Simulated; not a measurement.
# Br3PbCs, PBE: a self-consistent calculation at fixed positions

Program: an electronic-structure code (development build), plane waves with its own PAW datasets. The cell is disordered. It was generated, and needn't be a real material.

## Input

Lengths are in Å, energies in eV and positions fractional. Keys for the starting density, mixing and convergence are left out.

```yaml
crystal:
  lattice:
    - [5.13783, -0.753251, -4.399436]
    - [0.642792, 6.061198, 0.253327]
    - [1.641651, 1.483587, 5.444725]
  atoms:
    - { symbol: Br, position: [0.392069, 0.622681, 0.813867] }
    - { symbol: Br, position: [0.402201, 0.116878, 0.872754] }
    - { symbol: Br, position: [0.306011, 0.286327, 0.305522] }
    - { symbol: Pb, position: [0.766792, 0.247027, 0.339228] }
    - { symbol: Cs, position: [0.958618, 0.837126, 0.062311] }
kpoints:
  mp_grid: { grid: [3, 3, 4], shift: [0.5, 0.0, 0.5] }
magnetization:
  spin_polarized: false
scf:
  occupations: { method: fermi_dirac }
  lower_state_search: "off"
hamiltonian:
  pseudopotentials: { kind: paw }
  xc: pbe
basis:
  ecutwfc: 420
```

## Result

- Free energy: -25928.8974 eV per cell, -5185.7795 eV per atom (its zero depends on the PAW datasets)
- Energy extrapolated to zero smearing: -25928.8258 eV per cell
- Valence electrons: 44
- k-points at the start of the run: 18
- Spin: not polarised

Electrons near each atom are the smooth valence density's integral over a sphere (radii in Å: Br 1.40, Pb 1.40, Cs 1.40). The spheres may overlap, only waves up to 11 Å⁻¹ are summed, and the values aren't ionic charges.

| Atom | Electrons |
|---|---|
| Br 1 | 5.96 |
| Br 2 | 5.96 |
| Br 3 | 6.03 |
| Pb 4 | 11.79 |
| Cs 5 | 6.68 |

Long-wave Fourier components of the smooth valence density, as its integral over the cell times exp(-iG·r), in electrons:

| h k l | d, Å | Re | Im |
|---|---|---|---|
| 1 0 0 | 6.166 | -3.72 | 0.74 |
| 0 1 0 | 5.760 | 2.37 | -11.1 |
| 1 0 -1 | 5.098 | -9.42 | 2.27 |
| 0 0 1 | 5.055 | 3.58 | -7.77 |
| 0 1 1 | 4.614 | -8.20 | 9.55 |
| 1 -1 -1 | 4.418 | 8.52 | -7.50 |
| 1 1 0 | 4.405 | 7.44 | 6.73 |
| 1 -1 0 | 4.037 | -2.13 | -2.38 |
| 1 1 -1 | 3.410 | -6.11 | 7.12 |
| 2 0 -1 | 3.325 | 10.1 | -6.13 |
| 0 1 -1 | 3.304 | 12.1 | 8.23 |
| 1 0 1 | 3.290 | 7.69 | -9.81 |
| 1 1 1 | 3.239 | -1.16 | -0.84 |
| 2 0 0 | 3.083 | -5.36 | 10.7 |

This state isn't known to be the ground state.
